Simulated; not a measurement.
# NaF, r2SCAN: a self-consistent calculation at fixed positions

Program: an electronic-structure code (development build), plane waves with its own PAW datasets. The cell matches entry 9007462 of the Crystallography Open Database, at 1.035 times its volume per atom.

## Input

Lengths are in Å, energies in eV and positions fractional. Keys for the starting density, mixing and convergence are left out.

```yaml
crystal:
  lattice:
    - [0.0, 2.3592948, 2.3592948]
    - [2.3592948, 0.0, 2.3592948]
    - [2.3592948, 2.3592948, 0.0]
  atoms:
    - { symbol: Na, position: [0.0, 0.0, 0.0] }
    - { symbol: F, position: [0.5, 0.5, 0.5] }
kpoints:
  mp_grid: { grid: [7, 7, 7], shift: [0.0, 0.0, 0.0] }
magnetization:
  spin_polarized: false
scf:
  occupations: { method: fermi_dirac }
  lower_state_search: "off"
hamiltonian:
  pseudopotentials: { kind: paw }
  xc: r2scan
basis:
  ecutwfc: 500
```

## Result

- Free energy: -2301.3483 eV per cell, -1150.6741 eV per atom (its zero depends on the PAW datasets)
- Energy extrapolated to zero smearing: -2301.3483 eV per cell
- Valence electrons: 16
- k-points at the start of the run: 20
- Spin: not polarised

Electrons near each atom are the smooth valence density's integral over a sphere (radii in Å: Na 1.40, F 0.96). The spheres may overlap, only waves up to 11 Å⁻¹ are summed, and the values aren't ionic charges.

| Atom | Electrons |
|---|---|
| Na 1 | 8.36 |
| F 2 | 6.73 |

Long-wave Fourier components of the smooth valence density, as its integral over the cell times exp(-iG·r), in electrons:

| h k l | d, Å | Re | Im |
|---|---|---|---|
| 0 0 1 | 2.724 | 1.14 | 0.00 |
| 0 1 0 | 2.724 | 1.14 | 0.00 |
| 1 0 0 | 2.724 | 1.14 | 0.00 |
| 1 1 1 | 2.724 | 1.14 | 0.00 |
| 0 1 1 | 2.359 | 10.7 | 0.00 |
| 1 0 1 | 2.359 | 10.7 | 0.00 |
| 1 1 0 | 2.359 | 10.7 | 0.00 |
| 0 1 -1 | 1.668 | 7.67 | 0.00 |
| 1 0 -1 | 1.668 | 7.67 | 0.00 |
| 1 1 2 | 1.668 | 7.67 | 0.00 |
| 1 2 1 | 1.668 | 7.67 | 0.00 |
| 1 -1 0 | 1.668 | 7.67 | 0.00 |
| 2 1 1 | 1.668 | 7.67 | 0.00 |
| 0 1 2 | 1.423 | 1.34 | 0.00 |

This state isn't known to be the ground state.
